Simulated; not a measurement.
# Nb4Ru4Sn4, PBE: a self-consistent calculation at fixed positions

Program: an electronic-structure code (development build), plane waves with its own PAW datasets. The cell is a known structure type with other elements put in, then strained and with its atoms displaced. It was generated, and needn't be a real material.

## Input

Lengths are in Å, energies in eV and positions fractional. Keys for the starting density, mixing and convergence are left out.

```yaml
crystal:
  lattice:
    - [6.885902, 0.105074, -0.097999]
    - [0.062743, 4.014576, -0.000993]
    - [-0.112069, -0.001902, 7.602209]
  atoms:
    - { symbol: Nb, position: [0.043187, 0.239436, 0.686138] }
    - { symbol: Nb, position: [0.495999, 0.774672, 0.180806] }
    - { symbol: Nb, position: [0.496698, 0.22018, 0.814757] }
    - { symbol: Nb, position: [0.007634, 0.738813, 0.324612] }
    - { symbol: Ru, position: [0.145738, 0.286757, 0.080949] }
    - { symbol: Ru, position: [0.339296, 0.689715, 0.587154] }
    - { symbol: Ru, position: [0.667742, 0.258536, 0.438092] }
    - { symbol: Ru, position: [0.85576, 0.813495, 0.934986] }
    - { symbol: Sn, position: [0.271953, 0.212453, 0.363302] }
    - { symbol: Sn, position: [0.221601, 0.749479, 0.89874] }
    - { symbol: Sn, position: [0.754692, 0.309461, 0.129263] }
    - { symbol: Sn, position: [0.710373, 0.768746, 0.632404] }
kpoints:
  mp_grid: { grid: [3, 5, 3], shift: [0.5, 0.0, 0.5] }
magnetization:
  spin_polarized: false
scf:
  occupations: { method: fermi_dirac }
  lower_state_search: "off"
hamiltonian:
  pseudopotentials: { kind: paw }
  xc: pbe
basis:
  ecutwfc: 420
```

## Result

- Free energy: -65817.7448 eV per cell, -5484.8121 eV per atom (its zero depends on the PAW datasets)
- Energy extrapolated to zero smearing: -65817.5826 eV per cell
- Valence electrons: 172
- k-points at the start of the run: 23
- Spin: not polarised

Electrons near each atom are the smooth valence density's integral over a sphere (radii in Å: Nb 1.40, Ru 1.40, Sn 1.40). The spheres may overlap, only waves up to 11 Å⁻¹ are summed, and the values aren't ionic charges.

| Atom | Electrons |
|---|---|
| Nb 1 | 11.17 |
| Nb 2 | 11.30 |
| Nb 3 | 11.26 |
| Nb 4 | 11.23 |
| Ru 5 | 15.58 |
| Ru 6 | 15.37 |
| Ru 7 | 15.38 |
| Ru 8 | 15.36 |
| Sn 9 | 12.95 |
| Sn 10 | 12.98 |
| Sn 11 | 12.85 |
| Sn 12 | 12.84 |

Long-wave Fourier components of the smooth valence density, as its integral over the cell times exp(-iG·r), in electrons:

| h k l | d, Å | Re | Im |
|---|---|---|---|
| 0 0 1 | 7.600 | 1.99 | -0.68 |
| 1 0 0 | 6.881 | 0.27 | -3.91 |
| 1 0 -1 | 5.176 | 13.7 | 1.14 |
| 1 0 1 | 5.029 | 16.0 | -2.83 |
| 0 1 0 | 4.013 | -0.35 | -0.52 |
| 0 0 2 | 3.800 | 5.51 | -3.63 |
| 0 1 1 | 3.549 | -13.2 | 6.32 |
| 0 1 -1 | 3.549 | 18.1 | -1.55 |
| 1 1 0 | 3.514 | 0.03 | 4.02 |
| 2 0 0 | 3.441 | -20.3 | -8.11 |
| 1 -1 0 | 3.421 | 0.21 | 3.37 |
| 1 0 -2 | 3.368 | -2.69 | -0.93 |
| 1 0 2 | 3.286 | 8.48 | 7.01 |
| 1 1 -1 | 3.208 | -0.38 | -0.70 |

This state isn't known to be the ground state.
